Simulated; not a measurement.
# Ho3Ag3Ge3, a composed functional: a self-consistent calculation at fixed positions

Program: an electronic-structure code (development build), plane waves with its own PAW datasets. The cell is a slab in vacuum. It was generated, and needn't be a real material.

## Input

Lengths are in Å, energies in eV and positions fractional. Keys for the starting density, mixing and convergence are left out.

```yaml
crystal:
  lattice:
    - [8.221604, 0.0, 0.0]
    - [-3.102212, 6.399772, 0.0]
    - [0.0, 0.0, 19.8564768]
  atoms:
    - { symbol: Ho, position: [0.610027, 0.014958, 0.42807191] }
    - { symbol: Ho, position: [0.502168, 0.451226, 0.45187225] }
    - { symbol: Ho, position: [0.196496, 0.676888, 0.52672488] }
    - { symbol: Ag, position: [0.602575, 0.802648, 0.55877465] }
    - { symbol: Ag, position: [0.81834, 0.422009, 0.49650928] }
    - { symbol: Ag, position: [0.202373, 0.091484, 0.52709372] }
    - { symbol: Ge, position: [0.543085, 0.140703, 0.57192809] }
    - { symbol: Ge, position: [0.888421, 0.824608, 0.48085719] }
    - { symbol: Ge, position: [0.04187, 0.256711, 0.43722694] }
kpoints:
  mp_grid: { grid: [3, 3, 1], shift: [0.5, 0.5, 0.0] }
magnetization:
  spin_polarized: false
scf:
  occupations: { method: fermi_dirac }
  lower_state_search: "off"
hamiltonian:
  pseudopotentials: { kind: paw }
  xc: { exchange: { b88: 0.4, pbe: 0.6 }, correlation: pbe }
efield:
  axis: 3
  dipole_correction: true
  amplitude: -0.127
basis:
  ecutwfc: 420
```

## Result

- Free energy: -69677.2654 eV per cell, -7741.9184 eV per atom (its zero depends on the PAW datasets)
- Energy extrapolated to zero smearing: -69676.1478 eV per cell
- Valence electrons: 162
- k-points at the start of the run: 5
- Spin: not polarised

Electrons near each atom are the smooth valence density's integral over a sphere (radii in Å: Ho 1.40, Ag 1.40, Ge 1.40). The spheres may overlap, only waves up to 11 Å⁻¹ are summed, and the values aren't ionic charges.

| Atom | Electrons |
|---|---|
| Ho 1 | 18.95 |
| Ho 2 | 18.92 |
| Ho 3 | 18.90 |
| Ag 4 | 18.05 |
| Ag 5 | 18.14 |
| Ag 6 | 18.06 |
| Ge 7 | 12.70 |
| Ge 8 | 12.78 |
| Ge 9 | 12.66 |

Long-wave Fourier components of the smooth valence density, as its integral over the cell times exp(-iG·r), in electrons:

| h k l | d, Å | Re | Im |
|---|---|---|---|
| 0 0 1 | 19.857 | -153 | -3.01 |
| 0 0 2 | 9.928 | 127 | 4.95 |
| 1 0 0 | 7.398 | -18.9 | 12.8 |
| 1 0 1 | 6.933 | 21.3 | -14.1 |
| 1 0 -1 | 6.933 | 9.68 | -8.00 |
| 0 0 3 | 6.619 | -91.9 | -5.15 |
| 1 -1 0 | 6.420 | -7.06 | 1.85 |
| 0 1 0 | 6.400 | 10.7 | -3.21 |
| 1 -1 1 | 6.109 | 11.4 | -4.08 |
| 1 -1 -1 | 6.109 | 0.28 | 4.22 |
| 0 1 1 | 6.091 | -17.0 | 5.82 |
| 0 1 -1 | 6.091 | 0.36 | -1.71 |
| 1 0 2 | 5.932 | -17.2 | 11.6 |
| 1 0 -2 | 5.932 | 4.96 | 1.39 |

This state isn't known to be the ground state.
